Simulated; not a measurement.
# Si2Ru2Ti, PBEsol: a self-consistent calculation at fixed positions

Program: an electronic-structure code (development build), plane waves with its own PAW datasets. The cell is a known structure type with other elements put in, then strained and with its atoms displaced. It was generated, and needn't be a real material.

## Input

Lengths are in Å, energies in eV and positions fractional. Keys for the starting density, mixing and convergence are left out.

```yaml
crystal:
  lattice:
    - [-0.058003, 3.777129, -0.008947]
    - [3.789739, -0.058003, -0.014159]
    - [1.883123, 1.870467, -4.612321]
  atoms:
    - { symbol: Si, position: [0.382624, 0.389689, 0.233042] }
    - { symbol: Si, position: [0.629318, 0.598336, 0.766244] }
    - { symbol: Ru, position: [0.743312, 0.258693, 0.495667] }
    - { symbol: Ru, position: [0.256729, 0.749834, 0.508885] }
    - { symbol: Ti, position: [0.0127, 0.01726, 0.985795] }
kpoints:
  mp_grid: { grid: [5, 5, 4], shift: [0.5, 0.0, 0.5] }
magnetization:
  spin_polarized: false
scf:
  occupations: { method: methfessel_paxton, width: 0.0105 }
  lower_state_search: "off"
hamiltonian:
  pseudopotentials: { kind: paw }
  xc: pbesol
basis:
  ecutwfc: 420
```

## Result

- Free energy: -15351.7232 eV per cell, -3070.3446 eV per atom (its zero depends on the PAW datasets)
- Energy extrapolated to zero smearing: -15351.7232 eV per cell
- Valence electrons: 52
- k-points at the start of the run: 50
- Spin: not polarised

Electrons near each atom are the smooth valence density's integral over a sphere (radii in Å: Si 1.40, Ru 1.40, Ti 1.40). The spheres may overlap, only waves up to 11 Å⁻¹ are summed, and the values aren't ionic charges.

| Atom | Electrons |
|---|---|
| Si 1 | 4.73 |
| Si 2 | 4.84 |
| Ru 3 | 16.00 |
| Ru 4 | 15.99 |
| Ti 5 | 10.78 |

Long-wave Fourier components of the smooth valence density, as its integral over the cell times exp(-iG·r), in electrons:

| h k l | d, Å | Re | Im |
|---|---|---|---|
| 0 0 1 | 4.601 | -15.8 | 1.22 |
| 0 1 1 | 3.512 | 5.61 | -0.24 |
| 1 0 1 | 3.499 | 7.48 | 0.13 |
| 0 1 0 | 3.494 | 4.88 | -0.96 |
| 1 0 0 | 3.487 | 4.86 | -0.56 |
| 1 -1 0 | 2.716 | -9.22 | -0.42 |
| 1 1 1 | 2.634 | -9.04 | 0.07 |
| 0 1 2 | 2.393 | 7.32 | 0.40 |
| 1 0 2 | 2.386 | 4.48 | 0.61 |
| 0 1 -1 | 2.375 | 7.25 | -1.14 |
| 1 0 -1 | 2.375 | 6.32 | -1.01 |
| 1 -1 -1 | 2.341 | 20.3 | 0.27 |
| 1 -1 1 | 2.337 | 20.3 | 0.85 |
| 0 0 2 | 2.300 | 19.0 | 0.59 |

This state isn't known to be the ground state.
